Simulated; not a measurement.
# Ni4Dy4Sn4, PBE: a self-consistent calculation at fixed positions

Program: an electronic-structure code (development build), plane waves with its own PAW datasets. The cell is strained, with displaced atoms. It was generated, and needn't be a real material.

## Input

Lengths are in Å, energies in eV and positions fractional. Keys for the starting density, mixing and convergence are left out.

```yaml
crystal:
  lattice:
    - [7.227892, 0.02564, -0.064752]
    - [0.016045, 4.494262, 0.021984]
    - [-0.069653, 0.037791, 7.725396]
  atoms:
    - { symbol: Ni, position: [0.180511, 0.267794, 0.08715] }
    - { symbol: Ni, position: [0.291265, 0.740211, 0.613135] }
    - { symbol: Ni, position: [0.70887, 0.258592, 0.413873] }
    - { symbol: Ni, position: [0.815775, 0.780085, 0.915876] }
    - { symbol: Dy, position: [0.001073, 0.261366, 0.707423] }
    - { symbol: Dy, position: [0.501353, 0.763827, 0.192581] }
    - { symbol: Dy, position: [0.492301, 0.299292, 0.801015] }
    - { symbol: Dy, position: [0.967721, 0.736103, 0.326373] }
    - { symbol: Sn, position: [0.288373, 0.249145, 0.40135] }
    - { symbol: Sn, position: [0.190326, 0.719034, 0.914176] }
    - { symbol: Sn, position: [0.79378, 0.246367, 0.086921] }
    - { symbol: Sn, position: [0.689593, 0.783451, 0.571086] }
kpoints:
  mp_grid: { grid: [3, 4, 3], shift: [0.0, 0.0, 0.0] }
magnetization:
  spin_polarized: false
scf:
  occupations: { method: fermi_dirac }
  lower_state_search: "off"
hamiltonian:
  pseudopotentials: { kind: paw }
  xc: pbe
basis:
  ecutwfc: 420
```

## Result

- Free energy: -89869.2208 eV per cell, -7489.1017 eV per atom (its zero depends on the PAW datasets)
- Energy extrapolated to zero smearing: -89867.6349 eV per cell
- Valence electrons: 208
- k-points at the start of the run: 19
- Spin: not polarised

Electrons near each atom are the smooth valence density's integral over a sphere (radii in Å: Ni 1.38, Dy 1.40, Sn 1.40). The spheres may overlap, only waves up to 11 Å⁻¹ are summed, and the values aren't ionic charges.

| Atom | Electrons |
|---|---|
| Ni 1 | 17.63 |
| Ni 2 | 17.58 |
| Ni 3 | 17.66 |
| Ni 4 | 17.56 |
| Dy 5 | 17.95 |
| Dy 6 | 17.92 |
| Dy 7 | 17.91 |
| Dy 8 | 17.96 |
| Sn 9 | 12.39 |
| Sn 10 | 12.54 |
| Sn 11 | 12.48 |
| Sn 12 | 12.47 |

Long-wave Fourier components of the smooth valence density, as its integral over the cell times exp(-iG·r), in electrons:

| h k l | d, Å | Re | Im |
|---|---|---|---|
| 0 0 1 | 7.724 | 0.65 | 1.78 |
| 1 0 0 | 7.227 | 5.36 | 2.85 |
| 1 0 -1 | 5.325 | 0.06 | -4.15 |
| 1 0 1 | 5.230 | 14.8 | -2.49 |
| 0 1 0 | 4.494 | -6.14 | 0.05 |
| 0 1 1 | 3.901 | 0.40 | -4.95 |
| 0 1 -1 | 3.868 | -2.42 | 2.03 |
| 0 0 2 | 3.862 | -1.86 | 3.38 |
| 1 1 0 | 3.829 | -1.59 | 6.35 |
| 1 -1 0 | 3.804 | 2.32 | 9.79 |
| 2 0 0 | 3.613 | -19.7 | 2.52 |
| 1 -1 -1 | 3.437 | 17.8 | 5.42 |
| 1 0 -2 | 3.432 | 26.2 | 0.14 |
| 1 1 -1 | 3.432 | -7.25 | -9.23 |

This state isn't known to be the ground state.
